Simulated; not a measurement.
# MnI2, r2SCAN: a self-consistent calculation at fixed positions

Program: an electronic-structure code (development build), plane waves with its own PAW datasets. The cell is strained, with displaced atoms. It was generated, and needn't be a real material.

## Input

Lengths are in Å, energies in eV and positions fractional. Keys for the starting density, mixing and convergence are left out.

```yaml
crystal:
  lattice:
    - [4.158419, 0.002925, 0.001167]
    - [-2.076677, 3.609121, 0.001598]
    - [0.001913, 0.00413, 6.813782]
  atoms:
    - { symbol: Mn, position: [0.062335, 0.028262, 0.000991] }
    - { symbol: I, position: [0.313487, 0.631512, 0.206747] }
    - { symbol: I, position: [0.659887, 0.369628, 0.750426] }
kpoints:
  mp_grid: { grid: [5, 5, 3], shift: [0.0, 0.5, 0.5] }
magnetization:
  spin_polarized: false
scf:
  occupations: { method: fermi_dirac }
  lower_state_search: "off"
hamiltonian:
  pseudopotentials: { kind: paw }
  xc: r2scan
basis:
  ecutwfc: 500
```

## Result

- Free energy: -18958.9601 eV per cell, -6319.6534 eV per atom (its zero depends on the PAW datasets)
- Energy extrapolated to zero smearing: -18958.8505 eV per cell
- Valence electrons: 49
- k-points at the start of the run: 38
- Spin: not polarised

Electrons near each atom are the smooth valence density's integral over a sphere (radii in Å: Mn 1.40, I 1.40). The spheres may overlap, only waves up to 11 Å⁻¹ are summed, and the values aren't ionic charges.

| Atom | Electrons |
|---|---|
| Mn 1 | 14.08 |
| I 2 | 15.11 |
| I 3 | 15.07 |

Long-wave Fourier components of the smooth valence density, as its integral over the cell times exp(-iG·r), in electrons:

| h k l | d, Å | Re | Im |
|---|---|---|---|
| 0 0 1 | 6.814 | 17.8 | 0.50 |
| 0 1 0 | 3.611 | -4.58 | -1.98 |
| 1 0 0 | 3.606 | -0.21 | -5.29 |
| 1 -1 0 | 3.601 | 3.44 | -3.12 |
| 0 0 2 | 3.407 | -9.56 | -5.87 |
| 0 1 1 | 3.192 | 23.8 | -0.24 |
| 0 1 -1 | 3.189 | -6.68 | 0.55 |
| 1 0 1 | 3.188 | -9.66 | -8.58 |
| 1 0 -1 | 3.186 | 27.2 | -4.93 |
| 1 -1 -1 | 3.184 | -10.3 | -1.27 |
| 1 -1 1 | 3.184 | 28.8 | 1.74 |
| 0 1 2 | 2.479 | 22.7 | 1.98 |
| 1 0 2 | 2.478 | 11.5 | -2.47 |
| 0 1 -2 | 2.476 | 16.3 | -3.55 |

This state isn't known to be the ground state.
